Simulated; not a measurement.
# Ba4NSb2, PBE: a self-consistent calculation at fixed positions

Program: an electronic-structure code (development build), plane waves with its own PAW datasets. The cell is a known structure type with other elements put in, at an estimated volume. It was generated, and needn't be a real material.

## Input

Lengths are in Å, energies in eV and positions fractional. Keys for the starting density, mixing and convergence are left out.

```yaml
crystal:
  lattice:
    - [0.0, 5.128, 0.0]
    - [5.128, 0.0, 0.0]
    - [2.564, 2.564, -8.994046]
  atoms:
    - { symbol: Ba, position: [0.32751, 0.32751, 0.34498] }
    - { symbol: Ba, position: [0.67249, 0.67249, 0.65502] }
    - { symbol: "N", position: [0.5, 0.5, 0.0] }
    - { symbol: Sb, position: [0.1368, 0.1368, 0.7264] }
    - { symbol: Sb, position: [0.8632, 0.8632, 0.2736] }
    - { symbol: Ba, position: [0.5, 0.0, 0.0] }
    - { symbol: Ba, position: [0.0, 0.5, 0.0] }
kpoints:
  mp_grid: { grid: [4, 4, 2], shift: [0.5, 0.5, 0.0] }
magnetization:
  spin_polarized: false
scf:
  occupations: { method: methfessel_paxton, width: 0.2016 }
  lower_state_search: "off"
hamiltonian:
  pseudopotentials: { kind: paw }
  xc: pbe
basis:
  ecutwfc: 420
```

## Result

- Free energy: -37156.6885 eV per cell, -5308.0984 eV per atom (its zero depends on the PAW datasets)
- Energy extrapolated to zero smearing: -37156.6847 eV per cell
- Valence electrons: 75
- k-points at the start of the run: 12
- Spin: not polarised

Electrons near each atom are the smooth valence density's integral over a sphere (radii in Å: Ba 1.40, N 1.02, Sb 1.40). The spheres may overlap, only waves up to 11 Å⁻¹ are summed, and the values aren't ionic charges.

| Atom | Electrons |
|---|---|
| Ba 1 | 7.35 |
| Ba 2 | 7.35 |
| N 3 | 4.66 |
| Sb 4 | 13.19 |
| Sb 5 | 13.19 |
| Ba 6 | 7.49 |
| Ba 7 | 7.49 |

Long-wave Fourier components of the smooth valence density, as its integral over the cell times exp(-iG·r), in electrons:

| h k l | d, Å | Re | Im |
|---|---|---|---|
| 0 0 1 | 8.994 | 8.39 | 0.00 |
| 0 1 0 | 4.931 | 5.46 | 0.00 |
| 0 1 1 | 4.931 | 5.46 | 0.00 |
| 1 0 0 | 4.931 | 5.46 | 0.00 |
| 1 0 1 | 4.931 | 5.46 | 0.00 |
| 0 0 2 | 4.497 | -10.5 | 0.00 |
| 0 1 2 | 3.897 | -12.5 | 0.00 |
| 0 1 -1 | 3.897 | -12.5 | 0.00 |
| 1 0 2 | 3.897 | -12.5 | 0.00 |
| 1 0 -1 | 3.897 | -12.5 | 0.00 |
| 1 1 1 | 3.626 | 24.6 | 0.00 |
| 1 -1 0 | 3.626 | 24.6 | 0.00 |
| 1 1 0 | 3.363 | -12.0 | 0.00 |
| 1 1 2 | 3.363 | -12.0 | 0.00 |

This state isn't known to be the ground state.
